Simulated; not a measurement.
# S4Li2Nb2, HSE06: a self-consistent calculation at fixed positions

Program: an electronic-structure code (development build), plane waves with its own PAW datasets. The cell matches entry 1538423 of the Crystallography Open Database, at 1.012 times its volume per atom.

## Input

Lengths are in Å, energies in eV and positions fractional. Keys for the starting density, mixing and convergence are left out.

```yaml
crystal:
  lattice:
    - [1.671959, 2.895918, 0.0]
    - [-1.671959, 2.895918, 0.0]
    - [0.0, 0.0, 12.950029]
  atoms:
    - { symbol: S, position: [0.3333, 0.3334, 0.128] }
    - { symbol: S, position: [0.6666, 0.6667, 0.628] }
    - { symbol: S, position: [0.3333, 0.3334, 0.372] }
    - { symbol: S, position: [0.6667, 0.6667, 0.872] }
    - { symbol: Li, position: [0.0, 0.0, 0.0] }
    - { symbol: Li, position: [0.0, 0.0, 0.5] }
    - { symbol: Nb, position: [0.0, 0.0, 0.25] }
    - { symbol: Nb, position: [0.0, 0.0, 0.75] }
kpoints:
  mp_grid: { grid: [4, 4, 1], shift: [0, 0, 0] }
magnetization:
  spin_polarized: false
scf:
  occupations: { method: fermi_dirac }
hamiltonian:
  pseudopotentials: { kind: paw }
  xc: hse06
basis:
  ecutwfc: 420
```

## Result

The hybrid ran on the mesh above. Its free energy and density were then corrected to a 6×6×2 mesh, by adding the change that a PBE run showed between the two meshes.

- Free energy: -13139.9178 eV per cell, -1642.4897 eV per atom (its zero depends on the PAW datasets)
- Valence electrons: 56
- k-points at the start of the run: 7
- Spin: not polarised

Electrons near each atom are the smooth valence density's integral over a sphere (radii in Å: S 1.32, Li 1.40, Nb 1.40). The spheres may overlap, only waves up to 11 Å⁻¹ are summed, and the values aren't ionic charges.

| Atom | Electrons |
|---|---|
| S 1 | 5.56 |
| S 2 | 5.56 |
| S 3 | 5.56 |
| S 4 | 5.56 |
| Li 5 | 2.86 |
| Li 6 | 2.86 |
| Nb 7 | 11.43 |
| Nb 8 | 11.43 |

Long-wave Fourier components of the smooth valence density, as its integral over the cell times exp(-iG·r), in electrons:

| h k l | d, Å | Re | Im |
|---|---|---|---|
| 0 0 2 | 6.475 | -17.7 | 0.00 |
| 0 0 4 | 3.237 | 6.49 | 0.00 |
| 1 0 0 | 2.896 | 11.6 | 0.00 |
| 1 1 0 | 2.896 | 11.6 | 0.00 |
| 0 1 0 | 2.896 | 11.6 | 0.00 |
| 1 0 1 | 2.826 | -5.86 | 0.00 |
| 1 0 -1 | 2.826 | 5.86 | 0.00 |
| 1 1 1 | 2.826 | 5.86 | 0.00 |
| 1 1 -1 | 2.826 | -5.86 | 0.00 |
| 0 1 1 | 2.826 | -5.86 | 0.00 |
| 0 1 -1 | 2.826 | 5.86 | 0.00 |
| 1 0 2 | 2.644 | -7.87 | 0.00 |
| 1 0 -2 | 2.644 | -7.87 | 0.00 |
| 1 1 2 | 2.644 | -7.87 | 0.00 |

This state isn't known to be the ground state.
